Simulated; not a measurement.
# Fe2Si4Er4, r2SCAN: a self-consistent calculation at fixed positions

Program: an electronic-structure code (development build), plane waves with its own PAW datasets. The cell is disordered. It was generated, and needn't be a real material.

## Input

Lengths are in Å, energies in eV and positions fractional. Keys for the starting density, mixing and convergence are left out.

```yaml
crystal:
  lattice:
    - [5.609335, -0.106693, -1.641803]
    - [0.676584, 5.411207, 0.372704]
    - [-0.142232, -0.004264, 6.728249]
  atoms:
    - { symbol: Fe, position: [0.547425, 0.57835, 0.236915] }
    - { symbol: Fe, position: [0.761905, 0.783921, 0.991884] }
    - { symbol: Si, position: [0.667437, 0.291919, 0.023596] }
    - { symbol: Si, position: [0.839281, 0.406182, 0.553941] }
    - { symbol: Si, position: [0.256649, 0.215996, 0.67913] }
    - { symbol: Si, position: [0.029803, 0.676835, 0.754324] }
    - { symbol: Er, position: [0.211648, 0.988723, 0.036013] }
    - { symbol: Er, position: [0.410413, 0.754805, 0.604889] }
    - { symbol: Er, position: [0.832055, 0.970319, 0.387191] }
    - { symbol: Er, position: [0.10066, 0.429382, 0.277778] }
kpoints:
  mp_grid: { grid: [3, 4, 3], shift: [0.5, 0.5, 0.5] }
magnetization:
  spin_polarized: false
scf:
  occupations: { method: fermi_dirac }
  lower_state_search: standard
hamiltonian:
  pseudopotentials: { kind: paw }
  xc: r2scan
basis:
  ecutwfc: 500
```

## Result

- Free energy: -59911.6400 eV per cell, -5991.1640 eV per atom (its zero depends on the PAW datasets)
- Energy extrapolated to zero smearing: -59910.8894 eV per cell
- Valence electrons: 136
- k-points at the start of the run: 18
- Spin: not polarised

Electrons near each atom are the smooth valence density's integral over a sphere (radii in Å: Fe 1.40, Si 1.40, Er 1.40). The spheres may overlap, only waves up to 11 Å⁻¹ are summed, and the values aren't ionic charges.

| Atom | Electrons |
|---|---|
| Fe 1 | 15.73 |
| Fe 2 | 15.53 |
| Si 3 | 3.19 |
| Si 4 | 3.64 |
| Si 5 | 3.38 |
| Si 6 | 3.54 |
| Er 7 | 20.09 |
| Er 8 | 20.09 |
| Er 9 | 20.17 |
| Er 10 | 20.20 |

Long-wave Fourier components of the smooth valence density, as its integral over the cell times exp(-iG·r), in electrons:

| h k l | d, Å | Re | Im |
|---|---|---|---|
| 0 0 1 | 6.389 | 0.10 | -32.2 |
| 1 0 0 | 5.543 | 3.25 | -3.24 |
| 0 1 0 | 5.424 | 7.68 | 32.1 |
| 1 0 -1 | 5.022 | -3.03 | 10.2 |
| 0 1 1 | 4.341 | -0.80 | 11.9 |
| 1 1 0 | 4.101 | -1.14 | -17.2 |
| 0 1 -1 | 3.955 | 18.4 | -11.3 |
| 1 1 -1 | 3.727 | -20.3 | -15.7 |
| 1 -1 0 | 3.686 | 19.3 | 24.6 |
| 1 0 1 | 3.665 | 11.0 | -17.0 |
| 1 -1 -1 | 3.645 | 1.67 | -19.6 |
| 1 0 -2 | 3.232 | 25.4 | -17.8 |
| 1 1 1 | 3.229 | -3.94 | -6.13 |
| 0 0 2 | 3.195 | 5.63 | -3.94 |

This state isn't known to be the ground state.
